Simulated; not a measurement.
# Ge8Mo4, PBEsol: a self-consistent calculation at fixed positions

Program: an electronic-structure code (development build), plane waves with its own PAW datasets. The cell is strained, with displaced atoms. It was generated, and needn't be a real material.

## Input

Lengths are in Å, energies in eV and positions fractional. Keys for the starting density, mixing and convergence are left out.

```yaml
crystal:
  lattice:
    - [6.385709, -0.109586, 0.102874]
    - [-0.059622, 3.347398, 0.031168]
    - [0.139188, 0.077508, 8.756674]
  atoms:
    - { symbol: Ge, position: [0.880635, 0.194725, 0.032102] }
    - { symbol: Ge, position: [0.66076, 0.755404, 0.549428] }
    - { symbol: Ge, position: [0.361789, 0.301386, 0.476658] }
    - { symbol: Ge, position: [0.127922, 0.680798, 0.962952] }
    - { symbol: Mo, position: [0.259521, 0.250086, 0.169917] }
    - { symbol: Mo, position: [0.24022, 0.721145, 0.668065] }
    - { symbol: Mo, position: [0.759951, 0.265463, 0.330847] }
    - { symbol: Mo, position: [0.733226, 0.752581, 0.826567] }
    - { symbol: Ge, position: [0.960678, 0.248079, 0.638154] }
    - { symbol: Ge, position: [0.550832, 0.758493, 0.127814] }
    - { symbol: Ge, position: [0.433963, 0.252822, 0.879493] }
    - { symbol: Ge, position: [0.048855, 0.742246, 0.372375] }
kpoints:
  mp_grid: { grid: [3, 5, 2], shift: [0.0, 0.0, 0.0] }
magnetization:
  spin_polarized: false
scf:
  occupations: { method: fermi_dirac, width: 0.0163 }
  lower_state_search: "off"
hamiltonian:
  pseudopotentials: { kind: paw }
  xc: pbesol
basis:
  ecutwfc: 420
```

## Result

- Free energy: -53618.5923 eV per cell, -4468.2160 eV per atom (its zero depends on the PAW datasets)
- Energy extrapolated to zero smearing: -53618.5914 eV per cell
- Valence electrons: 168
- k-points at the start of the run: 16
- Spin: not polarised

Electrons near each atom are the smooth valence density's integral over a sphere (radii in Å: Ge 1.40, Mo 1.40). The spheres may overlap, only waves up to 11 Å⁻¹ are summed, and the values aren't ionic charges.

| Atom | Electrons |
|---|---|
| Ge 1 | 13.44 |
| Ge 2 | 13.38 |
| Ge 3 | 13.36 |
| Ge 4 | 13.50 |
| Mo 5 | 12.82 |
| Mo 6 | 12.99 |
| Mo 7 | 12.77 |
| Mo 8 | 12.86 |
| Ge 9 | 13.35 |
| Ge 10 | 13.21 |
| Ge 11 | 13.26 |
| Ge 12 | 13.23 |

Long-wave Fourier components of the smooth valence density, as its integral over the cell times exp(-iG·r), in electrons:

| h k l | d, Å | Re | Im |
|---|---|---|---|
| 0 0 1 | 8.752 | 0.75 | 2.76 |
| 1 0 0 | 6.380 | 3.35 | -1.33 |
| 1 0 1 | 5.237 | -2.31 | -1.28 |
| 1 0 -1 | 5.078 | -2.71 | -1.63 |
| 0 0 2 | 4.376 | 16.8 | -2.92 |
| 1 0 2 | 3.665 | -3.23 | -0.17 |
| 1 0 -2 | 3.555 | 4.02 | -3.28 |
| 0 1 0 | 3.345 | -6.04 | 0.08 |
| 2 0 0 | 3.190 | -6.47 | 0.51 |
| 0 1 1 | 3.145 | -4.27 | -3.13 |
| 0 1 -1 | 3.105 | 11.4 | 0.09 |
| 2 0 1 | 3.029 | 1.10 | -0.87 |
| 1 -1 0 | 3.007 | 4.98 | 9.68 |
| 2 0 -1 | 2.966 | 9.65 | 2.24 |

This state isn't known to be the ground state.
